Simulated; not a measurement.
# K2SnCl6, HSE06: a self-consistent calculation at fixed positions

Program: an electronic-structure code (development build), plane waves with its own PAW datasets. The cell matches entry 1010077 of the Crystallography Open Database, at 1.002 times its volume per atom.

## Input

Lengths are in Å, energies in eV and positions fractional. Keys for the starting density, mixing and convergence are left out.

```yaml
crystal:
  lattice:
    - [0.0, 4.983807, 4.983807]
    - [4.983807, 0.0, 4.983807]
    - [4.983807, 4.983807, 0.0]
  atoms:
    - { symbol: K, position: [0.25, 0.25, 0.25] }
    - { symbol: K, position: [0.75, 0.75, 0.75] }
    - { symbol: Sn, position: [0.0, 0.0, 0.0] }
    - { symbol: Cl, position: [0.755, 0.245, 0.245] }
    - { symbol: Cl, position: [0.245, 0.755, 0.245] }
    - { symbol: Cl, position: [0.245, 0.755, 0.755] }
    - { symbol: Cl, position: [0.755, 0.245, 0.755] }
    - { symbol: Cl, position: [0.245, 0.245, 0.755] }
    - { symbol: Cl, position: [0.755, 0.755, 0.245] }
kpoints:
  mp_grid: { grid: [2, 2, 2], shift: [0, 0, 0] }
magnetization:
  spin_polarized: false
scf:
  occupations: { method: fermi_dirac, width: 0.016 }
hamiltonian:
  pseudopotentials: { kind: paw }
  xc: hse06
basis:
  ecutwfc: 420
```

## Result

The hybrid ran on the mesh above. Its free energy and density were then corrected to a 3×3×3 mesh, by adding the change that a PBE run showed between the two meshes.

- Free energy: -15600.1207 eV per cell, -1733.3467 eV per atom (its zero depends on the PAW datasets)
- Valence electrons: 74
- k-points at the start of the run: 3
- Spin: not polarised

Electrons near each atom are the smooth valence density's integral over a sphere (radii in Å: K 1.40, Sn 1.40, Cl 1.28). The spheres may overlap, only waves up to 11 Å⁻¹ are summed, and the values aren't ionic charges.

| Atom | Electrons |
|---|---|
| K 1 | 7.78 |
| K 2 | 7.78 |
| Sn 3 | 12.25 |
| Cl 4 | 6.25 |
| Cl 5 | 6.25 |
| Cl 6 | 6.25 |
| Cl 7 | 6.25 |
| Cl 8 | 6.25 |
| Cl 9 | 6.25 |

Long-wave Fourier components of the smooth valence density, as its integral over the cell times exp(-iG·r), in electrons:

| h k l | d, Å | Re | Im |
|---|---|---|---|
| 0 0 1 | 5.755 | 12.6 | 0.00 |
| 0 1 0 | 5.755 | 12.6 | 0.00 |
| 1 0 0 | 5.755 | 12.6 | 0.00 |
| 1 1 1 | 5.755 | 12.6 | 0.00 |
| 0 1 1 | 4.984 | 8.10 | 0.00 |
| 1 0 1 | 4.984 | 8.10 | 0.00 |
| 1 1 0 | 4.984 | 8.10 | 0.00 |
| 0 1 -1 | 3.524 | 11.8 | 0.00 |
| 1 0 -1 | 3.524 | 11.8 | 0.00 |
| 1 1 2 | 3.524 | 11.8 | 0.00 |
| 1 2 1 | 3.524 | 11.8 | 0.00 |
| 1 -1 0 | 3.524 | 11.8 | 0.00 |
| 2 1 1 | 3.524 | 11.8 | 0.00 |
| 0 1 2 | 3.005 | 7.81 | 0.00 |

This state isn't known to be the ground state.
